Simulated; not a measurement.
# S4Co4Tl2, a composed functional: a self-consistent calculation at fixed positions

Program: an electronic-structure code (development build), plane waves with its own PAW datasets. The cell is a crystal's, with a point defect. It was generated, and needn't be a real material.

## Input

Lengths are in Å, energies in eV and positions fractional. Keys for the starting density, mixing and convergence are left out.

```yaml
crystal:
  lattice:
    - [-1.84177, 1.754045, 6.424917]
    - [3.844746, 0.062921, 0.02838]
    - [0.125841, 7.801852, -0.190524]
  atoms:
    - { symbol: S, position: [0.692153, 0.363653, 0.327492] }
    - { symbol: Co, position: [0.681095, 0.337378, 0.824106] }
    - { symbol: S, position: [0.315748, 0.630563, 0.165528] }
    - { symbol: S, position: [0.30562, 0.64978, 0.678429] }
    - { symbol: Tl, position: [0.002181, 0.009964, 0.990667] }
    - { symbol: Tl, position: [0.002988, 0.997032, 0.498165] }
    - { symbol: Co, position: [0.497981, 0.250456, 0.614556] }
    - { symbol: Co, position: [0.504134, 0.257686, 0.10986] }
    - { symbol: S, position: [0.494482, 0.726848, 0.874369] }
    - { symbol: Co, position: [0.487439, 0.750426, 0.379445] }
kpoints:
  mp_grid: { grid: [3, 5, 3], shift: [0.0, 0.0, 0.0] }
magnetization:
  spin_polarized: false
scf:
  occupations: { method: tetrahedron }
  lower_state_search: "off"
hamiltonian:
  pseudopotentials: { kind: paw }
  xc: { exchange: r2scan, correlation: pbesol }
basis:
  ecutwfc: 500
```

## Result

- Free energy: -47119.8580 eV per cell, -4711.9858 eV per atom (its zero depends on the PAW datasets)
- Valence electrons: 118
- k-points at the start of the run: 23
- Spin: not polarised

Electrons near each atom are the smooth valence density's integral over a sphere (radii in Å: S 1.32, Co 1.39, Tl 1.40). The spheres may overlap, only waves up to 11 Å⁻¹ are summed, and the values aren't ionic charges.

| Atom | Electrons |
|---|---|
| S 1 | 5.44 |
| Co 2 | 16.80 |
| S 3 | 5.53 |
| S 4 | 5.50 |
| Tl 5 | 11.17 |
| Tl 6 | 11.16 |
| Co 7 | 16.85 |
| Co 8 | 16.86 |
| S 9 | 5.59 |
| Co 10 | 16.79 |

Long-wave Fourier components of the smooth valence density, as the integral over the cell of the density times exp(-iG·r), in electrons:

| h k l | d, Å | Re | Im |
|---|---|---|---|
| 0 0 1 | 7.567 | -2.60 | 3.46 |
| 1 0 0 | 6.480 | -42.3 | 8.22 |
| 1 0 1 | 5.647 | -3.50 | 8.52 |
| 1 0 -1 | 4.420 | 13.8 | 1.99 |
| 0 0 2 | 3.784 | 7.87 | -0.60 |
| 0 1 0 | 3.701 | 1.57 | -19.9 |
| 1 0 2 | 3.680 | 0.36 | 1.66 |
| 1 -1 0 | 3.668 | 3.82 | -19.0 |
| 0 1 1 | 3.458 | 11.9 | -16.3 |
| 1 -1 1 | 3.357 | 13.5 | -15.0 |
| 2 0 1 | 3.281 | -1.84 | -17.5 |
| 1 -1 -1 | 3.247 | -16.3 | -6.05 |
| 2 0 0 | 3.240 | 41.9 | -6.56 |
| 0 1 -1 | 3.205 | -18.3 | -8.49 |

This state isn't known to be the ground state. Spin polarisation was switched off, and a magnetic state may lie much lower.
